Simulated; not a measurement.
# Tm2SO2, r2SCAN: a self-consistent calculation at fixed positions

Program: an electronic-structure code (development build), plane waves with its own PAW datasets. The cell is strained, with displaced atoms. It was generated, and needn't be a real material.

## Input

Lengths are in Å, energies in eV and positions fractional. Keys for the starting density, mixing and convergence are left out.

```yaml
crystal:
  lattice:
    - [1.864016, 3.191728, -0.046047]
    - [-1.932445, 3.231235, -0.037196]
    - [-0.015424, -0.083756, 6.588253]
  atoms:
    - { symbol: Tm, position: [0.340247, 0.338783, 0.295604] }
    - { symbol: Tm, position: [0.67506, 0.647936, 0.718913] }
    - { symbol: S, position: [0.01466, 0.994033, 0.990307] }
    - { symbol: O, position: [0.352886, 0.347129, 0.628921] }
    - { symbol: O, position: [0.687336, 0.644447, 0.356733] }
kpoints:
  mp_grid: { grid: [6, 6, 3], shift: [0.0, 0.0, 0.0] }
magnetization:
  spin_polarized: false
scf:
  occupations: { method: fermi_dirac }
hamiltonian:
  pseudopotentials: { kind: paw }
  xc: r2scan
basis:
  ecutwfc: 500
```

## Result

- Free energy: -27896.4502 eV per cell, -5579.2900 eV per atom (its zero depends on the PAW datasets)
- Energy extrapolated to zero smearing: -27896.1414 eV per cell
- Valence electrons: 64
- k-points at the start of the run: 56
- Spin: not polarised

Electrons near each atom are the smooth valence density's integral over a sphere (radii in Å: Tm 1.40, S 1.32, O 0.95). The spheres may overlap, only waves up to 11 Å⁻¹ are summed, and the values aren't ionic charges.

| Atom | Electrons |
|---|---|
| Tm 1 | 21.03 |
| Tm 2 | 20.98 |
| S 3 | 5.38 |
| O 4 | 5.78 |
| O 5 | 5.77 |

Long-wave Fourier components of the smooth valence density, as its integral over the cell times exp(-iG·r), in electrons:

| h k l | d, Å | Re | Im |
|---|---|---|---|
| 0 0 1 | 6.587 | -12.2 | 0.43 |
| 0 1 0 | 3.298 | -21.3 | -0.80 |
| 0 0 2 | 3.293 | -27.4 | 2.95 |
| 1 0 0 | 3.238 | -18.0 | 1.13 |
| 1 1 0 | 3.210 | -15.1 | 0.31 |
| 0 1 -1 | 2.959 | 29.8 | 2.51 |
| 0 1 1 | 2.939 | -9.10 | 0.99 |
| 1 0 -1 | 2.926 | 29.4 | 0.02 |
| 1 1 -1 | 2.915 | -12.7 | -2.48 |
| 1 0 1 | 2.886 | -10.9 | 1.29 |
| 1 1 1 | 2.857 | 28.5 | -1.32 |
| 0 1 -2 | 2.341 | 11.0 | -0.15 |
| 1 0 -2 | 2.329 | 9.06 | -1.76 |
| 1 1 -2 | 2.329 | 16.4 | 2.73 |

This state isn't known to be the ground state.
